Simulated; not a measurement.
# Nd4Zn8, RPBE: a self-consistent calculation at fixed positions

Program: an electronic-structure code (development build), plane waves with its own PAW datasets. The cell is disordered. It was generated, and needn't be a real material.

## Input

Lengths are in Å, energies in eV and positions fractional. Keys for the starting density, mixing and convergence are left out.

```yaml
crystal:
  lattice:
    - [5.742055, -0.593893, 0.109768]
    - [-0.454848, 7.118892, 0.875522]
    - [-0.362978, 0.10781, 6.251313]
  atoms:
    - { symbol: Nd, position: [0.002749, 0.640857, 0.401578] }
    - { symbol: Nd, position: [0.891583, 0.808608, 0.884875] }
    - { symbol: Nd, position: [0.197148, 0.232603, 0.597749] }
    - { symbol: Nd, position: [0.530098, 0.907185, 0.464027] }
    - { symbol: Zn, position: [0.914719, 0.123681, 0.206874] }
    - { symbol: Zn, position: [0.511611, 0.618589, 0.182369] }
    - { symbol: Zn, position: [0.927106, 0.407264, 0.94313] }
    - { symbol: Zn, position: [0.624033, 0.308062, 0.295725] }
    - { symbol: Zn, position: [0.396464, 0.885487, 0.942586] }
    - { symbol: Zn, position: [0.694485, 0.235104, 0.680961] }
    - { symbol: Zn, position: [0.325544, 0.547844, 0.842453] }
    - { symbol: Zn, position: [0.320574, 0.180075, 0.052663] }
kpoints:
  mp_grid: { grid: [3, 3, 3], shift: [0.0, 0.0, 0.0] }
magnetization:
  spin_polarized: false
scf:
  occupations: { method: fermi_dirac }
  lower_state_search: "off"
hamiltonian:
  pseudopotentials: { kind: paw }
  xc: rpbe
basis:
  ecutwfc: 420
```

## Result

- Free energy: -55953.5609 eV per cell, -4662.7967 eV per atom (its zero depends on the PAW datasets)
- Energy extrapolated to zero smearing: -55952.4134 eV per cell
- Valence electrons: 152
- k-points at the start of the run: 14
- Spin: not polarised

Electrons near each atom are the smooth valence density's integral over a sphere (radii in Å: Nd 1.40, Zn 1.40). The spheres may overlap, only waves up to 11 Å⁻¹ are summed, and the values aren't ionic charges.

| Atom | Electrons |
|---|---|
| Nd 1 | 11.60 |
| Nd 2 | 11.61 |
| Nd 3 | 11.63 |
| Nd 4 | 11.63 |
| Zn 5 | 11.35 |
| Zn 6 | 11.45 |
| Zn 7 | 11.38 |
| Zn 8 | 11.55 |
| Zn 9 | 11.44 |
| Zn 10 | 11.38 |
| Zn 11 | 11.37 |
| Zn 12 | 11.37 |

Long-wave Fourier components of the smooth valence density, as its integral over the cell times exp(-iG·r), in electrons:

| h k l | d, Å | Re | Im |
|---|---|---|---|
| 0 1 0 | 7.024 | -1.96 | -12.3 |
| 0 0 1 | 6.198 | 15.3 | -2.80 |
| 1 0 0 | 5.696 | -8.92 | 1.33 |
| 0 1 1 | 5.002 | -4.93 | 4.65 |
| 1 -1 0 | 4.813 | -10.7 | 5.08 |
| 0 1 -1 | 4.359 | -2.35 | 6.13 |
| 1 0 -1 | 4.231 | -9.97 | -14.7 |
| 1 0 1 | 4.157 | 10.6 | -3.62 |
| 1 1 0 | 4.116 | -0.76 | -3.86 |
| 1 -1 -1 | 4.020 | 10.6 | 9.70 |
| 1 -1 1 | 3.615 | 2.84 | -4.04 |
| 1 1 1 | 3.542 | -4.91 | -22.0 |
| 0 2 0 | 3.512 | -20.2 | -5.58 |
| 1 1 -1 | 3.327 | 9.71 | -2.38 |

This state isn't known to be the ground state.
